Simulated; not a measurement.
# O12Hg6Cs12, PBE: a self-consistent calculation at fixed positions

Program: an electronic-structure code (development build), plane waves with its own PAW datasets. The cell is a slab in vacuum. It was generated, and needn't be a real material.

## Input

Lengths are in Å, energies in eV and positions fractional. Keys for the starting density, mixing and convergence are left out.

```yaml
crystal:
  lattice:
    - [9.989573, 0.0, 0.0]
    - [-0.809911, -7.846971, 0.0]
    - [0.0, 0.0, 23.280681]
  atoms:
    - { symbol: O, position: [0.898275, 0.81499, 0.049518] }
    - { symbol: O, position: [0.487931, 0.875575, 0.12908] }
    - { symbol: O, position: [0.096765, 0.988568, 0.210055] }
    - { symbol: O, position: [0.741266, 0.036765, 0.284699] }
    - { symbol: O, position: [0.324753, 0.173417, 0.357079] }
    - { symbol: O, position: [0.92727, 0.265431, 0.439458] }
    - { symbol: O, position: [0.568227, 0.356346, 0.051647] }
    - { symbol: O, position: [0.156325, 0.460183, 0.141579] }
    - { symbol: O, position: [0.721082, 0.538695, 0.226774] }
    - { symbol: O, position: [0.355089, 0.64034, 0.296753] }
    - { symbol: O, position: [0.963305, 0.724687, 0.38599] }
    - { symbol: O, position: [0.587507, 0.798392, 0.457598] }
    - { symbol: Hg, position: [0.89856, 0.017673, 0.012031] }
    - { symbol: Hg, position: [0.48799, 0.090884, 0.092412] }
    - { symbol: Hg, position: [0.125891, 0.200298, 0.168985] }
    - { symbol: Hg, position: [0.711852, 0.323746, 0.243741] }
    - { symbol: Hg, position: [0.353328, 0.386458, 0.333823] }
    - { symbol: Hg, position: [0.965669, 0.47175, 0.410953] }
    - { symbol: Cs, position: [0.252888, 0.339005, 0.022105] }
    - { symbol: Cs, position: [0.857363, 0.416399, 0.105825] }
    - { symbol: Cs, position: [0.447578, 0.555843, 0.184371] }
    - { symbol: Cs, position: [0.078006, 0.582966, 0.244537] }
    - { symbol: Cs, position: [0.647097, 0.712283, 0.334733] }
    - { symbol: Cs, position: [0.293389, 0.814316, 0.407105] }
    - { symbol: Cs, position: [0.585518, 0.725242, 0.015344] }
    - { symbol: Cs, position: [0.193452, 0.810231, 0.086476] }
    - { symbol: Cs, position: [0.822709, 0.915851, 0.167158] }
    - { symbol: Cs, position: [0.417786, 0.009084, 0.254953] }
    - { symbol: Cs, position: [0.969242, 0.101009, 0.332198] }
    - { symbol: Cs, position: [0.609418, 0.144839, 0.412067] }
kpoints:
  mp_grid: { grid: [2, 3, 1], shift: [0.0, 0.5, 0.0] }
magnetization:
  spin_polarized: false
scf:
  occupations: { method: fermi_dirac }
  lower_state_search: "off"
hamiltonian:
  pseudopotentials: { kind: paw }
  xc: pbe
basis:
  ecutwfc: 420
```

## Result

- Free energy: -157727.3178 eV per cell, -5257.5773 eV per atom (its zero depends on the PAW datasets)
- Energy extrapolated to zero smearing: -157727.0441 eV per cell
- Valence electrons: 300
- k-points at the start of the run: 4
- Spin: not polarised

Electrons near each atom are the smooth valence density's integral over a sphere (radii in Å: O 0.95, Hg 1.40, Cs 1.40). The spheres may overlap, only waves up to 11 Å⁻¹ are summed, and the values aren't ionic charges.

| Atom | Electrons |
|---|---|
| O 1 | 5.66 |
| O 2 | 5.60 |
| O 3 | 5.56 |
| O 4 | 5.45 |
| O 5 | 5.73 |
| O 6 | 5.67 |
| O 7 | 5.39 |
| O 8 | 5.52 |
| O 9 | 5.76 |
| O 10 | 5.51 |
| O 11 | 5.43 |
| O 12 | 5.31 |
| Hg 13 | 18.95 |
| Hg 14 | 18.75 |
| Hg 15 | 18.81 |
| Hg 16 | 19.09 |
| Hg 17 | 19.10 |
| Hg 18 | 19.13 |
| Cs 19 | 6.68 |
| Cs 20 | 6.69 |
| Cs 21 | 6.72 |
| Cs 22 | 6.71 |
| Cs 23 | 6.71 |
| Cs 24 | 6.69 |
| Cs 25 | 6.68 |
| Cs 26 | 6.69 |
| Cs 27 | 6.71 |
| Cs 28 | 6.71 |
| Cs 29 | 6.74 |
| Cs 30 | 6.69 |

Long-wave Fourier components of the smooth valence density, as its integral over the cell times exp(-iG·r), in electrons:

| h k l | d, Å | Re | Im |
|---|---|---|---|
| 0 0 1 | 23.281 | 34.9 | -196 |
| 0 0 2 | 11.640 | -13.6 | -6.39 |
| 1 0 0 | 9.937 | 4.03 | 7.44 |
| 1 0 1 | 9.139 | -6.79 | 6.81 |
| 1 0 -1 | 9.139 | 0.35 | -0.54 |
| 0 1 0 | 7.847 | 5.12 | -34.9 |
| 0 0 3 | 7.760 | 28.1 | -53.6 |
| 1 0 2 | 7.558 | 9.45 | 17.6 |
| 1 0 -2 | 7.558 | 16.0 | 7.11 |
| 0 1 1 | 7.436 | 5.86 | 2.87 |
| 0 1 -1 | 7.436 | 66.2 | -13.8 |
| 0 1 2 | 6.507 | 16.9 | -11.4 |
| 0 1 -2 | 6.507 | 28.7 | 47.1 |
| 1 -1 0 | 6.491 | 2.03 | 15.6 |

This state isn't known to be the ground state.
